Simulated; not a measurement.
# La2Fe2As2O2, r2SCAN +U with spin-orbit coupling: a self-consistent calculation at fixed positions

Program: an electronic-structure code (development build), plane waves with its own PAW datasets. The cell is a known structure type with other elements put in, at an estimated volume. It was generated, and needn't be a real material.

## Input

Lengths are in Å, energies in eV and positions fractional. Keys for the starting density, mixing and convergence are left out.

```yaml
crystal:
  lattice:
    - [4.044427, 0.0, 0.0]
    - [0.0, 4.044427, 0.0]
    - [0.0, 0.0, 8.993475]
  atoms:
    - { symbol: La, position: [0.25, 0.25, 0.1365] }
    - { symbol: La, position: [0.75, 0.75, 0.8635] }
    - { symbol: Fe, position: [0.75, 0.25, 0.5], spin: 4, spin_axis: [0.0, 0.0, 1.0] }
    - { symbol: Fe, position: [0.25, 0.75, 0.5], spin: -4, spin_axis: [0.0, 0.0, 1.0] }
    - { symbol: As, position: [0.25, 0.25, 0.6625] }
    - { symbol: As, position: [0.75, 0.75, 0.3375] }
    - { symbol: O, position: [0.75, 0.25, 0.0] }
    - { symbol: O, position: [0.25, 0.75, 0.0] }
kpoints:
  mp_grid: { grid: [5, 5, 2], shift: [0.5, 0.5, 0.0] }
magnetization:
  noncollinear: true
  spin_orbit: true
scf:
  occupations: { method: fermi_dirac, width: 0.0559 }
hamiltonian:
  pseudopotentials: { kind: paw_fr }
  xc: r2scan
  hubbard:
    projectors: all-electron-ortho-atomic
    sites: [{ species: Fe, l: d, u_eff: 4.73 }]
basis:
  ecutwfc: 500
```

## Result

- Free energy: -32337.7870 eV per cell, -4042.2234 eV per atom (its zero depends on the PAW datasets)
- Energy extrapolated to zero smearing: -32337.7870 eV per cell
- Valence electrons: 96
- k-points at the start of the run: 50 (the crystal's symmetry wasn't imposed)
- Spin: spinor wavefunctions
- Total spin moment of the cell: about (0.0, 0.0, 0.0) μB

Electrons near each atom are the smooth valence density's integral over a sphere (radii in Å: La 1.40, Fe 1.40, As 1.40, O 0.95). The spheres may overlap, only waves up to 11 Å⁻¹ are summed, and the values aren't ionic charges. The spin moments are the program's own, under a smooth weight round each atom that overlaps its neighbours', so an atom can show some of a neighbour's spin and they needn't add up to the total.

| Atom | Electrons | Spin moment (x, y, z), μB |
|---|---|---|
| La 1 | 8.25 | 0.00, 0.00, 0.00 |
| La 2 | 8.25 | 0.00, 0.00, 0.00 |
| Fe 3 | 15.38 | 0.00, 0.00, 3.28 |
| Fe 4 | 15.38 | 0.00, 0.00, -3.28 |
| As 5 | 14.41 | 0.00, 0.00, 0.00 |
| As 6 | 14.41 | 0.00, 0.00, 0.00 |
| O 7 | 5.76 | 0.00, 0.00, 0.00 |
| O 8 | 5.76 | 0.00, 0.00, 0.00 |

Eigenvalues of the Hubbard occupation matrices (spin and orbital together):

- Fe 3 3d: 0.08 0.10 0.13 0.14 0.97 0.98 0.99 0.99 0.99 0.99
- Fe 4 3d: 0.08 0.10 0.13 0.14 0.97 0.98 0.99 0.99 0.99 0.99

Long-wave Fourier components of the smooth valence density, as its integral over the cell times exp(-iG·r), in electrons:

| h k l | d, Å | Re | Im |
|---|---|---|---|
| 0 0 1 | 8.993 | -21.1 | 0.00 |
| 0 0 2 | 4.497 | 24.5 | 0.00 |
| 0 1 1 | 3.689 | 11.4 | 0.00 |
| 0 1 -1 | 3.689 | -11.4 | 0.00 |
| 1 0 1 | 3.689 | 11.4 | 0.00 |
| 1 0 -1 | 3.689 | -11.4 | 0.00 |
| 0 1 2 | 3.007 | -26.2 | 0.00 |
| 0 1 -2 | 3.007 | 26.2 | 0.00 |
| 1 0 2 | 3.007 | -26.2 | 0.00 |
| 1 0 -2 | 3.007 | 26.2 | 0.00 |
| 0 0 3 | 2.998 | -0.04 | 0.00 |
| 1 1 0 | 2.860 | 4.00 | 0.00 |
| 1 -1 0 | 2.860 | -4.00 | 0.00 |
| 1 1 1 | 2.725 | -7.43 | 0.00 |

This state isn't known to be the ground state.
